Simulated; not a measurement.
# Pd2N2H4, r2SCAN: a self-consistent calculation at fixed positions

Program: an electronic-structure code (development build), plane waves with its own PAW datasets. The cell is a known structure type with other elements put in, then strained and with its atoms displaced. It was generated, and needn't be a real material.

## Input

Lengths are in Å, energies in eV and positions fractional. Keys for the starting density, mixing and convergence are left out.

```yaml
crystal:
  lattice:
    - [2.712827, -0.004398, 0.002637]
    - [1.36744, -6.791836, -0.003212]
    - [-0.003649, -0.0025, -3.754564]
  atoms:
    - { symbol: Pd, position: [0.101268, 0.916258, 0.792354] }
    - { symbol: Pd, position: [0.865666, 0.13217, 0.21262] }
    - { symbol: "N", position: [0.728179, 0.415913, 0.77856] }
    - { symbol: "N", position: [0.156202, 0.635055, 0.217009] }
    - { symbol: H, position: [0.164915, 0.5981, 0.746194] }
    - { symbol: H, position: [0.72841, 0.4617, 0.14607] }
    - { symbol: H, position: [0.491625, 0.194184, 0.768032] }
    - { symbol: H, position: [0.561465, 0.775401, 0.252544] }
kpoints:
  mp_grid: { grid: [7, 3, 5], shift: [0.0, 0.5, 0.5] }
magnetization:
  spin_polarized: false
scf:
  occupations: { method: cold, width: 0.2057 }
  lower_state_search: "off"
hamiltonian:
  pseudopotentials: { kind: paw }
  xc: r2scan
basis:
  ecutwfc: 500
```

## Result

- Free energy: -14792.9239 eV per cell, -1849.1155 eV per atom (its zero depends on the PAW datasets)
- Energy extrapolated to zero smearing: -14792.9179 eV per cell
- Valence electrons: 50
- k-points at the start of the run: 53
- Spin: not polarised

Electrons near each atom are the smooth valence density's integral over a sphere (radii in Å: Pd 1.40, N 1.02, H 0.66). The spheres may overlap, only waves up to 11 Å⁻¹ are summed, and the values aren't ionic charges.

| Atom | Electrons |
|---|---|
| Pd 1 | 17.49 |
| Pd 2 | 17.50 |
| N 3 | 4.38 |
| N 4 | 4.40 |
| H 5 | 0.44 |
| H 6 | 0.53 |
| H 7 | 0.51 |
| H 8 | 0.49 |

Long-wave Fourier components of the smooth valence density, as its integral over the cell times exp(-iG·r), in electrons:

| h k l | d, Å | Re | Im |
|---|---|---|---|
| 0 1 0 | 6.790 | 17.0 | -2.39 |
| 0 0 1 | 3.755 | 8.59 | 0.05 |
| 0 2 0 | 3.395 | 6.25 | -2.61 |
| 0 1 1 | 3.288 | -6.35 | 1.15 |
| 0 1 -1 | 3.284 | 13.3 | -2.05 |
| 1 1 0 | 2.662 | 23.2 | -0.36 |
| 1 0 0 | 2.659 | 15.8 | 2.29 |
| 0 2 1 | 2.520 | -20.5 | 7.12 |
| 0 2 -1 | 2.516 | 23.3 | -7.27 |
| 1 2 0 | 2.330 | 10.2 | -3.08 |
| 1 -1 0 | 2.324 | -1.09 | -1.46 |
| 0 3 0 | 2.263 | -5.72 | 2.29 |
| 1 1 -1 | 2.173 | 1.04 | -0.91 |
| 1 0 -1 | 2.172 | -4.36 | 0.67 |

This state isn't known to be the ground state.
